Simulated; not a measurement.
# As2Te2Br2Ca2H2I2, a composed functional: a self-consistent calculation at fixed positions

Program: an electronic-structure code (development build), plane waves with its own PAW datasets. The cell is a stack of two films. It was generated, and needn't be a real material.

## Input

Lengths are in Å, energies in eV and positions fractional. Keys for the starting density, mixing and convergence are left out.

```yaml
crystal:
  lattice:
    - [3.912085, 0.107018, 0.053958]
    - [-0.238414, -8.366137, 0.046881]
    - [0.125612, -0.050003, 9.428189]
  atoms:
    - { symbol: As, position: [0.538609, 0.896948, 0.39613] }
    - { symbol: As, position: [0.552018, 0.157316, 0.120764] }
    - { symbol: Te, position: [0.553835, 0.589412, 0.437205] }
    - { symbol: Te, position: [0.546565, 0.461055, 0.080316] }
    - { symbol: Br, position: [0.044657, 0.816635, 0.17252] }
    - { symbol: Br, position: [0.039252, 0.231625, 0.344527] }
    - { symbol: Ca, position: [0.258753, 0.754497, 0.634141] }
    - { symbol: Ca, position: [0.750728, 0.43625, 0.857643] }
    - { symbol: H, position: [0.254201, 0.598463, 0.856232] }
    - { symbol: H, position: [0.754506, 0.593665, 0.631629] }
    - { symbol: I, position: [0.260085, 0.269145, 0.632652] }
    - { symbol: I, position: [0.752385, 0.919711, 0.857752] }
kpoints:
  mp_grid: { grid: [5, 2, 2], shift: [0.0, 0.0, 0.0] }
magnetization:
  spin_polarized: false
scf:
  occupations: { method: fermi_dirac, width: 0.0865 }
  lower_state_search: "off"
hamiltonian:
  pseudopotentials: { kind: paw }
  xc: { exchange: b88, correlation: lyp }
basis:
  ecutwfc: 420
```

## Result

- Free energy: -48053.8704 eV per cell, -4004.4892 eV per atom (its zero depends on the PAW datasets)
- Energy extrapolated to zero smearing: -48053.7882 eV per cell
- Valence electrons: 132
- k-points at the start of the run: 12
- Spin: not polarised

Electrons near each atom are the smooth valence density's integral over a sphere (radii in Å: As 1.40, Te 1.40, Br 1.40, Ca 1.40, H 0.66, I 1.40). The spheres may overlap, only waves up to 11 Å⁻¹ are summed, and the values aren't ionic charges.

| Atom | Electrons |
|---|---|
| As 1 | 13.80 |
| As 2 | 13.64 |
| Te 3 | 14.14 |
| Te 4 | 14.37 |
| Br 5 | 5.97 |
| Br 6 | 5.99 |
| Ca 7 | 8.64 |
| Ca 8 | 8.88 |
| H 9 | 0.63 |
| H 10 | 0.64 |
| I 11 | 15.14 |
| I 12 | 15.10 |

Long-wave Fourier components of the smooth valence density, as its integral over the cell times exp(-iG·r), in electrons:

| h k l | d, Å | Re | Im |
|---|---|---|---|
| 0 0 1 | 9.425 | -3.37 | -2.56 |
| 0 1 0 | 8.356 | -2.28 | -0.86 |
| 0 1 1 | 6.290 | 0.11 | -13.1 |
| 0 1 -1 | 6.215 | 1.74 | -10.4 |
| 0 0 2 | 4.713 | 7.82 | -1.97 |
| 0 2 0 | 4.178 | -0.17 | 15.6 |
| 0 1 2 | 4.126 | -37.4 | 13.3 |
| 0 1 -2 | 4.084 | 13.1 | -6.83 |
| 1 0 0 | 3.906 | -36.6 | 11.2 |
| 0 2 1 | 3.837 | 5.97 | 2.66 |
| 0 2 -1 | 3.803 | 31.5 | 11.2 |
| 1 0 1 | 3.644 | 6.54 | 38.2 |
| 1 -1 0 | 3.617 | 14.2 | 3.58 |
| 1 0 -1 | 3.574 | -2.97 | 6.56 |

This state isn't known to be the ground state.
